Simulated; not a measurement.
# O2La2W2, revPBE: a self-consistent calculation at fixed positions

Program: an electronic-structure code (development build), plane waves with its own PAW datasets. The cell is disordered. It was generated, and needn't be a real material.

## Input

Lengths are in Å, energies in eV and positions fractional. Keys for the starting density, mixing and convergence are left out.

```yaml
crystal:
  lattice:
    - [4.651544, -0.638084, -0.172468]
    - [0.763677, 5.016245, 0.194722]
    - [-0.13787, 0.135718, 5.370566]
  atoms:
    - { symbol: O, position: [0.969511, 0.721119, 0.044103] }
    - { symbol: O, position: [0.278955, 0.934362, 0.779894] }
    - { symbol: La, position: [0.115169, 0.484091, 0.664312] }
    - { symbol: La, position: [0.463491, 0.827016, 0.228457] }
    - { symbol: W, position: [0.948239, 0.229323, 0.169873] }
    - { symbol: W, position: [0.750369, 0.98638, 0.730908] }
kpoints:
  mp_grid: { grid: [4, 4, 4], shift: [0.5, 0.5, 0.5] }
magnetization:
  spin_polarized: false
scf:
  occupations: { method: fermi_dirac }
  lower_state_search: "off"
hamiltonian:
  pseudopotentials: { kind: paw }
  xc: revpbe
basis:
  ecutwfc: 420
```

## Result

- Free energy: -34434.7342 eV per cell, -5739.1224 eV per atom (its zero depends on the PAW datasets)
- Energy extrapolated to zero smearing: -34434.6056 eV per cell
- Valence electrons: 62
- k-points at the start of the run: 32
- Spin: not polarised

Electrons near each atom are the smooth valence density's integral over a sphere (radii in Å: O 0.95, La 1.40, W 1.40). The spheres may overlap, only waves up to 11 Å⁻¹ are summed, and the values aren't ionic charges.

| Atom | Electrons |
|---|---|
| O 1 | 5.56 |
| O 2 | 5.56 |
| La 3 | 8.34 |
| La 4 | 8.32 |
| W 5 | 12.15 |
| W 6 | 12.20 |

Long-wave Fourier components of the smooth valence density, as its integral over the cell times exp(-iG·r), in electrons:

| h k l | d, Å | Re | Im |
|---|---|---|---|
| 0 0 1 | 5.353 | 7.42 | 4.13 |
| 0 1 0 | 5.068 | 12.4 | 3.24 |
| 1 0 0 | 4.688 | 12.7 | 3.57 |
| 0 1 1 | 3.796 | -1.25 | 6.78 |
| 1 0 -1 | 3.649 | 5.16 | 2.63 |
| 0 1 -1 | 3.574 | 6.41 | -3.67 |
| 1 1 0 | 3.471 | -2.87 | -1.30 |
| 1 0 1 | 3.416 | 6.10 | 0.72 |
| 1 -1 0 | 3.412 | -10.1 | 15.0 |
| 1 -1 -1 | 3.001 | -2.19 | -3.03 |
| 1 1 -1 | 2.923 | 14.5 | 1.16 |
| 1 1 1 | 2.902 | -11.0 | -5.92 |
| 1 -1 1 | 2.768 | 1.39 | -3.74 |
| 0 0 2 | 2.676 | -14.5 | -11.2 |

This state isn't known to be the ground state.
